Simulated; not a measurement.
# Lu4S8Mg2, a composed functional: a self-consistent calculation at fixed positions

Program: an electronic-structure code (development build), plane waves with its own PAW datasets. The cell is strained, with displaced atoms. It was generated, and needn't be a real material.

## Input

Lengths are in Å, energies in eV and positions fractional. Keys for the starting density, mixing and convergence are left out.

```yaml
crystal:
  lattice:
    - [0.227628, 5.553133, 5.559107]
    - [5.647854, 0.188056, 5.598679]
    - [5.678487, 5.623338, 0.157422]
  atoms:
    - { symbol: Lu, position: [0.633538, 0.603213, 0.614916] }
    - { symbol: Lu, position: [0.147825, 0.625465, 0.605484] }
    - { symbol: Lu, position: [0.622754, 0.638687, 0.106799] }
    - { symbol: Lu, position: [0.626026, 0.146565, 0.607365] }
    - { symbol: S, position: [0.380676, 0.369852, 0.368083] }
    - { symbol: S, position: [0.367009, 0.915267, 0.868746] }
    - { symbol: S, position: [0.381652, 0.36812, 0.902897] }
    - { symbol: S, position: [0.895646, 0.36541, 0.821495] }
    - { symbol: S, position: [0.863597, 0.345901, 0.379323] }
    - { symbol: S, position: [0.850525, 0.900909, 0.896881] }
    - { symbol: S, position: [0.395077, 0.853656, 0.389196] }
    - { symbol: S, position: [0.845593, 0.878834, 0.37809] }
    - { symbol: Mg, position: [0.986832, 0.025485, 0.989645] }
    - { symbol: Mg, position: [0.249739, 0.250549, 0.288569] }
kpoints:
  mp_grid: { grid: [3, 3, 3], shift: [0.0, 0.5, 0.5] }
magnetization:
  spin_polarized: false
scf:
  occupations: { method: gaussian, width: 0.0878 }
  lower_state_search: "off"
hamiltonian:
  pseudopotentials: { kind: paw }
  xc: { exchange: { pbe: 0.67, rpw86: 0.33 }, correlation: pbesol }
total_charge: 1
basis:
  ecutwfc: 420
```

## Result

- Free energy: -70242.6816 eV per cell, -5017.3344 eV per atom (its zero depends on the PAW datasets)
- Energy extrapolated to zero smearing: -70242.6670 eV per cell
- Valence electrons: 167
- k-points at the start of the run: 14
- Spin: not polarised

Electrons near each atom are the smooth valence density's integral over a sphere (radii in Å: Lu 1.40, S 1.32, Mg 1.40). The spheres may overlap, only waves up to 11 Å⁻¹ are summed, and the values aren't ionic charges.

| Atom | Electrons |
|---|---|
| Lu 1 | 22.85 |
| Lu 2 | 22.67 |
| Lu 3 | 22.69 |
| Lu 4 | 22.90 |
| S 5 | 5.45 |
| S 6 | 5.35 |
| S 7 | 5.29 |
| S 8 | 5.44 |
| S 9 | 5.47 |
| S 10 | 5.30 |
| S 11 | 5.44 |
| S 12 | 5.33 |
| Mg 13 | 9.36 |
| Mg 14 | 9.17 |

Long-wave Fourier components of the smooth valence density, as its integral over the cell times exp(-iG·r), in electrons:

| h k l | d, Å | Re | Im |
|---|---|---|---|
| 1 1 1 | 6.587 | -21.7 | -19.2 |
| 0 0 1 | 6.342 | -28.4 | 20.9 |
| 0 1 0 | 6.295 | -23.5 | 16.0 |
| 1 0 0 | 6.237 | -26.0 | 23.5 |
| 0 1 1 | 5.542 | 9.72 | 1.87 |
| 1 1 0 | 5.497 | 5.74 | -0.81 |
| 1 0 1 | 5.489 | 0.66 | 3.07 |
| 1 1 2 | 3.993 | 14.8 | -3.41 |
| 1 2 1 | 3.973 | 15.8 | -7.57 |
| 2 1 1 | 3.924 | 15.4 | -0.12 |
| 0 1 -1 | 3.845 | 15.9 | 6.61 |
| 1 0 -1 | 3.836 | 15.4 | 1.72 |
| 1 -1 0 | 3.813 | 15.1 | 2.75 |
| 1 2 2 | 3.420 | 36.0 | -31.5 |

This state isn't known to be the ground state.
